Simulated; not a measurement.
# Eu3SnOLi4H4Rh, r2SCAN: a self-consistent calculation at fixed positions

Program: an electronic-structure code (development build), plane waves with its own PAW datasets. The cell is a stack of two films. It was generated, and needn't be a real material.

## Input

Lengths are in Å, energies in eV and positions fractional. Keys for the starting density, mixing and convergence are left out.

```yaml
crystal:
  lattice:
    - [4.952092, 0.001991, 0.001342]
    - [-0.42637, -4.913474, 0.004617]
    - [0.002513, -0.008933, 9.293473]
  atoms:
    - { symbol: Eu, position: [0.745391, 0.819786, 0.136264] }
    - { symbol: Eu, position: [0.247367, 0.328571, 0.149338] }
    - { symbol: Eu, position: [0.753487, 0.335734, 0.420193] }
    - { symbol: Sn, position: [0.25183, 0.831785, 0.41984] }
    - { symbol: O, position: [0.739222, 0.327323, 0.142501] }
    - { symbol: Li, position: [0.128466, 0.131667, 0.628311] }
    - { symbol: Li, position: [0.643579, 0.407751, 0.690344] }
    - { symbol: Li, position: [0.732164, 0.941645, 0.830105] }
    - { symbol: Li, position: [0.218098, 0.680185, 0.772151] }
    - { symbol: H, position: [0.844011, 0.747133, 0.651782] }
    - { symbol: H, position: [0.03893, 0.850092, 0.928256] }
    - { symbol: H, position: [0.013236, 0.321106, 0.804608] }
    - { symbol: H, position: [0.534587, 0.53736, 0.881364] }
    - { symbol: Rh, position: [0.278114, 0.183651, 0.906833] }
kpoints:
  mp_grid: { grid: [4, 4, 2], shift: [0.0, 0.5, 0.0] }
magnetization:
  spin_polarized: false
scf:
  occupations: { method: fermi_dirac, width: 0.0134 }
  lower_state_search: standard
hamiltonian:
  pseudopotentials: { kind: paw }
  xc: r2scan
basis:
  ecutwfc: 500
```

## Result

- Free energy: -40229.8074 eV per cell, -2873.5577 eV per atom (its zero depends on the PAW datasets)
- Energy extrapolated to zero smearing: -40229.7994 eV per cell
- Valence electrons: 104
- k-points at the start of the run: 16
- Spin: not polarised

Electrons near each atom are the smooth valence density's integral over a sphere (radii in Å: Eu 1.40, Sn 1.40, O 0.95, Li 1.40, H 0.66, Rh 1.40). The spheres may overlap, only waves up to 11 Å⁻¹ are summed, and the values aren't ionic charges.

| Atom | Electrons |
|---|---|
| Eu 1 | 14.74 |
| Eu 2 | 14.98 |
| Eu 3 | 14.76 |
| Sn 4 | 12.29 |
| O 5 | 5.64 |
| Li 6 | 2.81 |
| Li 7 | 2.78 |
| Li 8 | 2.79 |
| Li 9 | 2.74 |
| H 10 | 0.62 |
| H 11 | 0.65 |
| H 12 | 0.65 |
| H 13 | 0.61 |
| Rh 14 | 16.40 |

Long-wave Fourier components of the smooth valence density, as its integral over the cell times exp(-iG·r), in electrons:

| h k l | d, Å | Re | Im |
|---|---|---|---|
| 0 0 1 | 9.293 | 11.6 | -21.6 |
| 1 0 0 | 4.933 | -1.14 | -5.84 |
| 0 1 0 | 4.913 | 1.46 | -18.0 |
| 0 0 2 | 4.647 | 5.73 | 2.83 |
| 1 0 1 | 4.359 | 7.89 | -7.81 |
| 1 0 -1 | 4.356 | -13.8 | -7.95 |
| 0 1 1 | 4.347 | 5.63 | -3.24 |
| 0 1 -1 | 4.340 | 2.90 | -14.8 |
| 1 -1 0 | 3.643 | 9.86 | -9.23 |
| 1 -1 -1 | 3.393 | 26.6 | 5.73 |
| 1 -1 1 | 3.391 | 35.6 | 12.4 |
| 1 0 2 | 3.384 | 13.1 | -5.64 |
| 1 0 -2 | 3.381 | -14.2 | -1.61 |
| 0 1 2 | 3.379 | 8.85 | 3.36 |

This state isn't known to be the ground state.
